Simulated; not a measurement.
# BaNdCo2O5, r2SCAN: a self-consistent calculation at fixed positions

Program: an electronic-structure code (development build), plane waves with its own PAW datasets. The cell is a known structure type with other elements put in, then strained and with its atoms displaced. It was generated, and needn't be a real material.

## Input

Lengths are in Å, energies in eV and positions fractional. Keys for the starting density, mixing and convergence are left out.

```yaml
crystal:
  lattice:
    - [3.957804, -0.021009, 0.029674]
    - [-0.021009, 3.9349, -0.0885]
    - [0.057198, -0.170587, 7.86685]
  atoms:
    - { symbol: Ba, position: [0.002072, 0.013234, 0.989386] }
    - { symbol: Nd, position: [0.9743, 0.013884, 0.502546] }
    - { symbol: Co, position: [0.527963, 0.463424, 0.263843] }
    - { symbol: Co, position: [0.491358, 0.486621, 0.714374] }
    - { symbol: O, position: [0.499137, 0.510092, 0.015495] }
    - { symbol: O, position: [0.032249, 0.48032, 0.29961] }
    - { symbol: O, position: [0.545368, 0.021201, 0.306199] }
    - { symbol: O, position: [0.013454, 0.486669, 0.678505] }
    - { symbol: O, position: [0.512528, 0.023325, 0.6838] }
kpoints:
  mp_grid: { grid: [5, 5, 3], shift: [0.5, 0.5, 0.0] }
magnetization:
  spin_polarized: false
scf:
  occupations: { method: fermi_dirac }
  lower_state_search: standard
hamiltonian:
  pseudopotentials: { kind: paw }
  xc: r2scan
basis:
  ecutwfc: 500
```

## Result

- Free energy: -26418.7247 eV per cell, -2935.4139 eV per atom (its zero depends on the PAW datasets)
- Energy extrapolated to zero smearing: -26418.5012 eV per cell
- Valence electrons: 88
- k-points at the start of the run: 38
- Spin: not polarised

Electrons near each atom are the smooth valence density's integral over a sphere (radii in Å: Ba 1.40, Nd 1.40, Co 1.39, O 0.95). The spheres may overlap, only waves up to 11 Å⁻¹ are summed, and the values aren't ionic charges.

| Atom | Electrons |
|---|---|
| Ba 1 | 7.35 |
| Nd 2 | 11.54 |
| Co 3 | 17.15 |
| Co 4 | 16.97 |
| O 5 | 5.60 |
| O 6 | 5.66 |
| O 7 | 5.71 |
| O 8 | 5.71 |
| O 9 | 5.72 |

Long-wave Fourier components of the smooth valence density, as the integral over the cell of the density times exp(-iG·r), in electrons:

| h k l | d, Å | Re | Im |
|---|---|---|---|
| 0 0 1 | 7.860 | -11.7 | -0.60 |
| 1 0 0 | 3.957 | -19.1 | 3.37 |
| 0 1 0 | 3.932 | -19.1 | -7.72 |
| 0 0 2 | 3.930 | -22.2 | -5.73 |
| 0 1 -1 | 3.580 | -2.20 | 1.08 |
| 1 0 1 | 3.555 | -0.70 | -0.84 |
| 1 0 -1 | 3.514 | -7.48 | -2.23 |
| 0 1 1 | 3.456 | -6.18 | 2.93 |
| 0 1 -2 | 2.843 | 27.3 | -0.09 |
| 1 0 2 | 2.809 | 26.1 | 3.04 |
| 1 -1 0 | 2.804 | 19.3 | -0.68 |
| 1 1 0 | 2.775 | 20.3 | 5.31 |
| 1 0 -2 | 2.769 | 27.6 | -4.61 |
| 0 1 2 | 2.720 | 26.3 | 9.23 |

This state isn't known to be the ground state. Spin polarisation was switched off, and a magnetic state may lie much lower.
